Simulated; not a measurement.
# NiF3, PBE +U: a self-consistent calculation at fixed positions

Program: an electronic-structure code (development build), plane waves with its own PAW datasets. The cell is a known structure type with other elements put in, at an estimated volume. It was generated, and needn't be a real material.

## Input

Lengths are in Å, energies in eV and positions fractional. Keys for the starting density, mixing and convergence are left out.

```yaml
crystal:
  lattice:
    - [3.65369464, 0.0, 0.0]
    - [0.0, 3.65369464, 0.0]
    - [0.0, 0.0, 3.65369464]
  atoms:
    - { symbol: Ni, position: [0.0, 0.0, 0.0], spin: 2.0 }
    - { symbol: F, position: [0.5, 0.0, 0.0] }
    - { symbol: F, position: [0.0, 0.5, 0.0] }
    - { symbol: F, position: [0.0, 0.0, 0.5] }
kpoints:
  mp_grid: { grid: [5, 5, 5], shift: [0.5, 0.5, 0.5] }
magnetization:
  spin_polarized: true
scf:
  occupations: { method: fermi_dirac, width: 0.0123 }
hamiltonian:
  pseudopotentials: { kind: paw }
  xc: pbe
  hubbard:
    sites: [{ species: Ni, l: d, u_eff: 3.62 }]
    projectors: all-electron-ortho-atomic
basis:
  ecutwfc: 420
```

## Result

- Free energy: -8260.9926 eV per cell, -2065.2481 eV per atom (its zero depends on the PAW datasets)
- Energy extrapolated to zero smearing: -8260.9920 eV per cell
- Valence electrons: 39
- k-points at the start of the run: 10
- Spin: collinear
- Total spin moment of the cell: about 1.0 μB

Electrons near each atom are the smooth valence density's integral over a sphere (radii in Å: Ni 1.38, F 0.96). The spheres may overlap, only waves up to 11 Å⁻¹ are summed, and the values aren't ionic charges. The spin moments are the program's own, from other spheres that don't overlap.

| Atom | Electrons | Spin moment, μB |
|---|---|---|
| Ni 1 | 18.94 | 1.07 |
| F 2 | 6.74 | -0.05 |
| F 3 | 6.74 | -0.05 |
| F 4 | 6.74 | -0.05 |

Eigenvalues of the Hubbard occupation matrices (spin up; spin down):

- Ni 1 3d: 0.78 0.78 1.00 1.00 1.00; 0.22 0.22 1.00 1.00 1.00

Long-wave Fourier components of the smooth valence density, as the integral over the cell of the density times exp(-iG·r), in electrons:

| h k l | d, Å | Re | Im |
|---|---|---|---|
| 0 0 1 | 3.654 | 20.2 | 0.00 |
| 0 1 0 | 3.654 | 20.2 | 0.00 |
| 1 0 0 | 3.654 | 20.2 | 0.00 |
| 0 1 1 | 2.584 | 7.31 | 0.00 |
| 0 1 -1 | 2.584 | 7.31 | 0.00 |
| 1 0 1 | 2.584 | 7.31 | 0.00 |
| 1 0 -1 | 2.584 | 7.31 | 0.00 |
| 1 1 0 | 2.584 | 7.31 | 0.00 |
| 1 -1 0 | 2.584 | 7.31 | 0.00 |
| 1 1 1 | 2.110 | -1.73 | 0.00 |
| 1 1 -1 | 2.110 | -1.73 | 0.00 |
| 1 -1 1 | 2.110 | -1.73 | 0.00 |
| 1 -1 -1 | 2.110 | -1.73 | 0.00 |
| 0 0 2 | 1.827 | 20.4 | 0.00 |

This state isn't known to be the ground state.
